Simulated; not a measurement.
# BiNaF6, a composed functional: a self-consistent calculation at fixed positions

Program: an electronic-structure code (development build), plane waves with its own PAW datasets. The cell is strained, with displaced atoms. It was generated, and needn't be a real material.

## Input

Lengths are in Å, energies in eV and positions fractional. Keys for the starting density, mixing and convergence are left out.

```yaml
crystal:
  lattice:
    - [5.541743, -0.058371, 0.03443]
    - [-2.821422, 4.755245, 0.061018]
    - [0.06552, -3.067218, 5.016379]
  atoms:
    - { symbol: Bi, position: [0.004557, 0.00787, 0.008225] }
    - { symbol: Na, position: [0.485303, 0.006565, 0.498806] }
    - { symbol: F, position: [0.391743, 0.21389, 0.243296] }
    - { symbol: F, position: [0.019812, 0.423259, 0.237637] }
    - { symbol: F, position: [0.812587, 0.835576, 0.240274] }
    - { symbol: F, position: [0.592511, 0.786907, 0.770417] }
    - { symbol: F, position: [0.968532, 0.575142, 0.76815] }
    - { symbol: F, position: [0.188307, 0.153465, 0.760361] }
kpoints:
  mp_grid: { grid: [3, 3, 2], shift: [0, 0, 0] }
magnetization:
  spin_polarized: false
scf:
  occupations: { method: fermi_dirac }
hamiltonian:
  pseudopotentials: { kind: paw }
  xc:
    exchange: pbe
    correlation: pbe
    exx: { coeff: 0.282, omega: 0.297 }
basis:
  ecutwfc: 420
```

## Result

The hybrid ran on the mesh above. Its free energy and density were then corrected to a 4×5×4 mesh, by adding the change that a PBE run showed between the two meshes.

- Free energy: -18735.6938 eV per cell, -2341.9617 eV per atom (its zero depends on the PAW datasets)
- Valence electrons: 66
- k-points at the start of the run: 10
- Spin: not polarised

Electrons near each atom are the smooth valence density's integral over a sphere (radii in Å: Bi 1.40, Na 1.40, F 0.96). The spheres may overlap, only waves up to 11 Å⁻¹ are summed, and the values aren't ionic charges.

| Atom | Electrons |
|---|---|
| Bi 1 | 13.12 |
| Na 2 | 8.13 |
| F 3 | 6.73 |
| F 4 | 6.71 |
| F 5 | 6.72 |
| F 6 | 6.68 |
| F 7 | 6.70 |
| F 8 | 6.73 |

Long-wave Fourier components of the smooth valence density, as the integral over the cell of the density times exp(-iG·r), in electrons:

| h k l | d, Å | Re | Im |
|---|---|---|---|
| 0 0 1 | 5.066 | 6.55 | -0.66 |
| 1 -1 0 | 4.606 | 10.4 | -1.32 |
| 1 0 0 | 4.557 | 10.2 | -1.03 |
| 0 1 -1 | 4.469 | 10.0 | 0.65 |
| 0 1 0 | 4.073 | 15.6 | -0.59 |
| 1 -1 1 | 4.063 | 15.4 | 0.60 |
| 1 0 -1 | 3.969 | 15.3 | 1.63 |
| 1 0 1 | 3.004 | 16.8 | -0.06 |
| 1 -1 -1 | 2.993 | 16.0 | 2.06 |
| 0 1 -2 | 2.914 | 16.8 | 0.15 |
| 2 -1 0 | 2.770 | -0.68 | -0.10 |
| 1 -2 1 | 2.763 | 0.03 | 1.78 |
| 1 1 -1 | 2.713 | -0.60 | -0.73 |
| 0 1 1 | 2.596 | -6.00 | 0.33 |

This state isn't known to be the ground state.
